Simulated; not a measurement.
# Rh6B2Sm2, PBE +U: a self-consistent calculation at fixed positions

Program: an electronic-structure code (development build), plane waves with its own PAW datasets. The cell is a known structure type with other elements put in, at an estimated volume. It was generated, and needn't be a real material.

## Input

Lengths are in Å, energies in eV and positions fractional. Keys for the starting density, mixing and convergence are left out.

```yaml
crystal:
  lattice:
    - [8.49350552, 0.0, 0.0]
    - [0.0, 4.24675276, 0.0]
    - [0.0, 0.0, 4.24675276]
  atoms:
    - { symbol: Rh, position: [0.0, 0.5, 0.5] }
    - { symbol: Rh, position: [0.5, 0.5, 0.5] }
    - { symbol: Rh, position: [0.25, 0.0, 0.5] }
    - { symbol: Rh, position: [0.75, 0.0, 0.5] }
    - { symbol: Rh, position: [0.25, 0.5, 0.0] }
    - { symbol: Rh, position: [0.75, 0.5, 0.0] }
    - { symbol: B, position: [0.25, 0.5, 0.5] }
    - { symbol: B, position: [0.75, 0.5, 0.5] }
    - { symbol: Sm, position: [0.0, 0.0, 0.0] }
    - { symbol: Sm, position: [0.5, 0.0, 0.0] }
  symmetry: { detect: false, time_reversal: true }
kpoints:
  mp_grid: { grid: [2, 4, 4], shift: [0.5, 0.5, 0.5] }
magnetization:
  spin_polarized: true
scf:
  occupations: { method: gaussian, width: 0.0366 }
  lower_state_search: "off"
hamiltonian:
  pseudopotentials: { kind: paw }
  xc: pbe
  hubbard:
    projectors: all-electron-ortho-atomic
    sites: [{ species: Rh, l: d, u_eff: 1.51 }]
basis:
  ecutwfc: 420
```

## Result

- Free energy: -55217.4643 eV per cell, -5521.7464 eV per atom (its zero depends on the PAW datasets)
- Energy extrapolated to zero smearing: -55217.4511 eV per cell
- Valence electrons: 140
- k-points at the start of the run: 16
- Spin: collinear
- Total spin moment of the cell: about 8.9 μB

Electrons near each atom are the smooth valence density's integral over a sphere (radii in Å: Rh 1.40, B 1.15, Sm 1.40). The spheres may overlap, only waves up to 11 Å⁻¹ are summed, and the values aren't ionic charges. The spin moments are the program's own, from other spheres that don't overlap.

| Atom | Electrons | Spin moment, μB |
|---|---|---|
| Rh 1 | 16.42 | -0.30 |
| Rh 2 | 16.42 | -0.30 |
| Rh 3 | 16.42 | -0.30 |
| Rh 4 | 16.42 | -0.30 |
| Rh 5 | 16.42 | -0.30 |
| Rh 6 | 16.42 | -0.30 |
| B 7 | 3.26 | 0.03 |
| B 8 | 3.26 | 0.03 |
| Sm 9 | 13.78 | 5.27 |
| Sm 10 | 13.78 | 5.27 |

Long-wave Fourier components of the smooth valence density, as its integral over the cell times exp(-iG·r), in electrons:

| h k l | d, Å | Re | Im |
|---|---|---|---|
| 0 0 1 | 4.247 | -7.98 | 0.00 |
| 0 1 0 | 4.247 | -7.98 | 0.00 |
| 2 0 0 | 4.247 | -7.98 | 0.00 |
| 0 1 1 | 3.003 | -1.53 | 0.00 |
| 0 1 -1 | 3.003 | -1.53 | 0.00 |
| 2 0 1 | 3.003 | -1.53 | 0.00 |
| 2 0 -1 | 3.003 | -1.53 | 0.00 |
| 2 1 0 | 3.003 | -1.53 | 0.00 |
| 2 -1 0 | 3.003 | -1.53 | 0.00 |
| 2 1 1 | 2.452 | 64.6 | 0.00 |
| 2 1 -1 | 2.452 | 64.6 | 0.00 |
| 2 -1 1 | 2.452 | 64.6 | 0.00 |
| 2 -1 -1 | 2.452 | 64.6 | 0.00 |
| 0 0 2 | 2.123 | 56.1 | 0.00 |

This state isn't known to be the ground state. An open f shell has many self-consistent states, and a run often ends in a higher one.
